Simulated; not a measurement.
# HgCu2Cl4, PBEsol: a self-consistent calculation at fixed positions

Program: an electronic-structure code (development build), plane waves with its own PAW datasets. The cell is a known structure type with other elements put in, then strained and with its atoms displaced. It was generated, and needn't be a real material.

## Input

Lengths are in Å, energies in eV and positions fractional. Keys for the starting density, mixing and convergence are left out.

```yaml
crystal:
  lattice:
    - [5.347733, -0.024732, -0.047019]
    - [-0.024732, 5.487383, -0.047863]
    - [-0.047445, -0.048296, 5.446577]
  atoms:
    - { symbol: Hg, position: [0.980113, 0.993028, 0.004961] }
    - { symbol: Cu, position: [0.012891, 0.492053, 0.501309] }
    - { symbol: Cu, position: [0.516356, 0.001124, 0.496813] }
    - { symbol: Cl, position: [0.237665, 0.266047, 0.266059] }
    - { symbol: Cl, position: [0.245913, 0.752485, 0.718005] }
    - { symbol: Cl, position: [0.718121, 0.749117, 0.271192] }
    - { symbol: Cl, position: [0.717399, 0.258145, 0.736529] }
kpoints:
  mp_grid: { grid: [4, 4, 4], shift: [0.5, 0.0, 0.0] }
magnetization:
  spin_polarized: false
scf:
  occupations: { method: fermi_dirac }
  lower_state_search: "off"
hamiltonian:
  pseudopotentials: { kind: paw }
  xc: pbesol
basis:
  ecutwfc: 420
```

## Result

- Free energy: -31091.8250 eV per cell, -4441.6893 eV per atom (its zero depends on the PAW datasets)
- Energy extrapolated to zero smearing: -31091.8222 eV per cell
- Valence electrons: 86
- k-points at the start of the run: 32
- Spin: not polarised

Electrons near each atom are the smooth valence density's integral over a sphere (radii in Å: Hg 1.40, Cu 1.40, Cl 1.28). The spheres may overlap, only waves up to 11 Å⁻¹ are summed, and the values aren't ionic charges.

| Atom | Electrons |
|---|---|
| Hg 1 | 18.61 |
| Cu 2 | 18.72 |
| Cu 3 | 18.84 |
| Cl 4 | 6.30 |
| Cl 5 | 6.28 |
| Cl 6 | 6.31 |
| Cl 7 | 6.29 |

Long-wave Fourier components of the smooth valence density, as its integral over the cell times exp(-iG·r), in electrons:

| h k l | d, Å | Re | Im |
|---|---|---|---|
| 0 1 0 | 5.487 | 16.2 | -0.21 |
| 0 0 1 | 5.445 | -20.6 | -0.78 |
| 1 0 0 | 5.347 | 15.1 | 2.25 |
| 0 1 -1 | 3.900 | 14.6 | 1.47 |
| 1 0 -1 | 3.849 | 14.6 | 2.15 |
| 1 -1 0 | 3.847 | -17.0 | 5.20 |
| 0 1 1 | 3.831 | 14.7 | 0.29 |
| 1 1 0 | 3.812 | -17.2 | 4.65 |
| 1 0 1 | 3.782 | 14.5 | 1.58 |
| 1 1 -1 | 3.160 | 43.5 | -14.3 |
| 1 -1 -1 | 3.143 | 40.2 | 12.2 |
| 1 -1 1 | 3.142 | 45.1 | -17.0 |
| 1 1 1 | 3.087 | 40.7 | 14.0 |
| 0 2 0 | 2.743 | 27.4 | 3.20 |

This state isn't known to be the ground state.
